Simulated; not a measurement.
# F6PdCd, PBE: a self-consistent calculation at fixed positions

Program: an electronic-structure code (development build), plane waves with its own PAW datasets. The cell is a known structure type with other elements put in, at an estimated volume. It was generated, and needn't be a real material.

## Input

Lengths are in Å, energies in eV and positions fractional. Keys for the starting density, mixing and convergence are left out.

```yaml
crystal:
  lattice:
    - [2.593083, 4.491346, 0.0]
    - [-2.593083, 4.491346, 0.0]
    - [0.0, -2.994231, 4.781048]
  atoms:
    - { symbol: F, position: [0.244, 0.624, 0.775] }
    - { symbol: F, position: [0.907, 0.244, 0.775] }
    - { symbol: F, position: [0.624, 0.907, 0.775] }
    - { symbol: F, position: [0.756, 0.376, 0.225] }
    - { symbol: F, position: [0.093, 0.756, 0.225] }
    - { symbol: F, position: [0.376, 0.093, 0.225] }
    - { symbol: Pd, position: [0.0, 0.0, 0.0] }
    - { symbol: Cd, position: [0.5, 0.5, 0.5] }
kpoints:
  mp_grid: { grid: [4, 4, 4], shift: [0.0, 0.0, 0.0] }
magnetization:
  spin_polarized: false
scf:
  occupations: { method: cold, width: 0.0537 }
  lower_state_search: "off"
hamiltonian:
  pseudopotentials: { kind: paw }
  xc: pbe
basis:
  ecutwfc: 420
```

## Result

- Free energy: -20073.8183 eV per cell, -2509.2273 eV per atom (its zero depends on the PAW datasets)
- Energy extrapolated to zero smearing: -20073.8183 eV per cell
- Valence electrons: 80
- k-points at the start of the run: 14
- Spin: not polarised

Electrons near each atom are the smooth valence density's integral over a sphere (radii in Å: F 0.96, Pd 1.40, Cd 1.40). The spheres may overlap, only waves up to 11 Å⁻¹ are summed, and the values aren't ionic charges.

| Atom | Electrons |
|---|---|
| F 1 | 6.69 |
| F 2 | 6.69 |
| F 3 | 6.69 |
| F 4 | 6.69 |
| F 5 | 6.69 |
| F 6 | 6.69 |
| Pd 7 | 17.91 |
| Cd 8 | 18.73 |

Long-wave Fourier components of the smooth valence density, as its integral over the cell times exp(-iG·r), in electrons:

| h k l | d, Å | Re | Im |
|---|---|---|---|
| 0 0 1 | 4.781 | 3.98 | 0.00 |
| 0 1 0 | 4.286 | -0.08 | 0.00 |
| 1 1 -1 | 4.286 | -0.08 | 0.00 |
| 1 0 0 | 4.286 | -0.08 | 0.00 |
| 0 1 -1 | 3.807 | 31.6 | 0.00 |
| 1 1 0 | 3.807 | 31.6 | 0.00 |
| 1 0 -1 | 3.807 | 31.6 | 0.00 |
| 1 1 -2 | 2.802 | 21.1 | 0.00 |
| 0 1 1 | 2.802 | 21.1 | 0.00 |
| 1 0 1 | 2.802 | 21.1 | 0.00 |
| 1 2 -1 | 2.593 | 7.70 | 0.00 |
| 1 -1 0 | 2.593 | 7.70 | 0.00 |
| 2 1 -1 | 2.593 | 7.70 | 0.00 |
| 0 1 -2 | 2.418 | -2.85 | 0.00 |

This state isn't known to be the ground state.
